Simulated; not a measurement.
# BrLaO4Bi2, a composed functional: a self-consistent calculation at fixed positions

Program: an electronic-structure code (development build), plane waves with its own PAW datasets. The cell is a known structure type with other elements put in, then strained and with its atoms displaced. It was generated, and needn't be a real material.

## Input

Lengths are in Å, energies in eV and positions fractional. Keys for the starting density, mixing and convergence are left out.

```yaml
crystal:
  lattice:
    - [3.798523, -0.042255, 0.030156]
    - [-0.042255, 3.845618, -0.060266]
    - [0.07129, -0.142469, 9.017991]
  atoms:
    - { symbol: Br, position: [0.992814, 0.958057, 0.491422] }
    - { symbol: La, position: [0.004789, 0.05049, 0.0115] }
    - { symbol: O, position: [0.495532, 0.979553, 0.858754] }
    - { symbol: O, position: [0.966844, 0.535959, 0.862605] }
    - { symbol: O, position: [0.544991, 0.005433, 0.157787] }
    - { symbol: O, position: [0.000643, 0.51495, 0.165128] }
    - { symbol: Bi, position: [0.579079, 0.517836, 0.759117] }
    - { symbol: Bi, position: [0.524027, 0.489673, 0.278822] }
kpoints:
  mp_grid: { grid: [5, 5, 2], shift: [0.5, 0.5, 0.0] }
magnetization:
  spin_polarized: false
scf:
  occupations: { method: fermi_dirac }
  lower_state_search: "off"
hamiltonian:
  pseudopotentials: { kind: paw }
  xc: { exchange: r2scan, correlation: pbesol }
basis:
  ecutwfc: 500
```

## Result

- Free energy: -36208.7602 eV per cell, -4526.0950 eV per atom (its zero depends on the PAW datasets)
- Energy extrapolated to zero smearing: -36208.7602 eV per cell
- Valence electrons: 72
- k-points at the start of the run: 26
- Spin: not polarised

Electrons near each atom are the smooth valence density's integral over a sphere (radii in Å: Br 1.40, La 1.40, O 0.95, Bi 1.40). The spheres may overlap, only waves up to 11 Å⁻¹ are summed, and the values aren't ionic charges.

| Atom | Electrons |
|---|---|
| Br 1 | 6.15 |
| La 2 | 8.60 |
| O 3 | 5.89 |
| O 4 | 6.05 |
| O 5 | 5.86 |
| O 6 | 5.87 |
| Bi 7 | 13.51 |
| Bi 8 | 12.84 |

Long-wave Fourier components of the smooth valence density, as its integral over the cell times exp(-iG·r), in electrons:

| h k l | d, Å | Re | Im |
|---|---|---|---|
| 0 0 1 | 9.014 | 15.2 | -1.80 |
| 0 0 2 | 4.507 | -15.9 | 5.47 |
| 0 1 0 | 3.844 | -9.61 | 1.83 |
| 1 0 0 | 3.797 | -8.05 | 8.27 |
| 0 1 -1 | 3.576 | 5.57 | -0.74 |
| 1 0 1 | 3.519 | 0.31 | 0.78 |
| 0 1 1 | 3.496 | 0.14 | -1.57 |
| 1 0 -1 | 3.481 | 5.16 | 1.28 |
| 0 0 3 | 3.005 | -13.1 | 1.19 |
| 0 1 -2 | 2.971 | 23.2 | 2.73 |
| 1 0 2 | 2.926 | 19.7 | -8.88 |
| 1 0 -2 | 2.882 | 20.4 | -1.47 |
| 0 1 2 | 2.880 | 19.3 | -5.13 |
| 1 -1 0 | 2.731 | 2.46 | -4.39 |

This state isn't known to be the ground state.
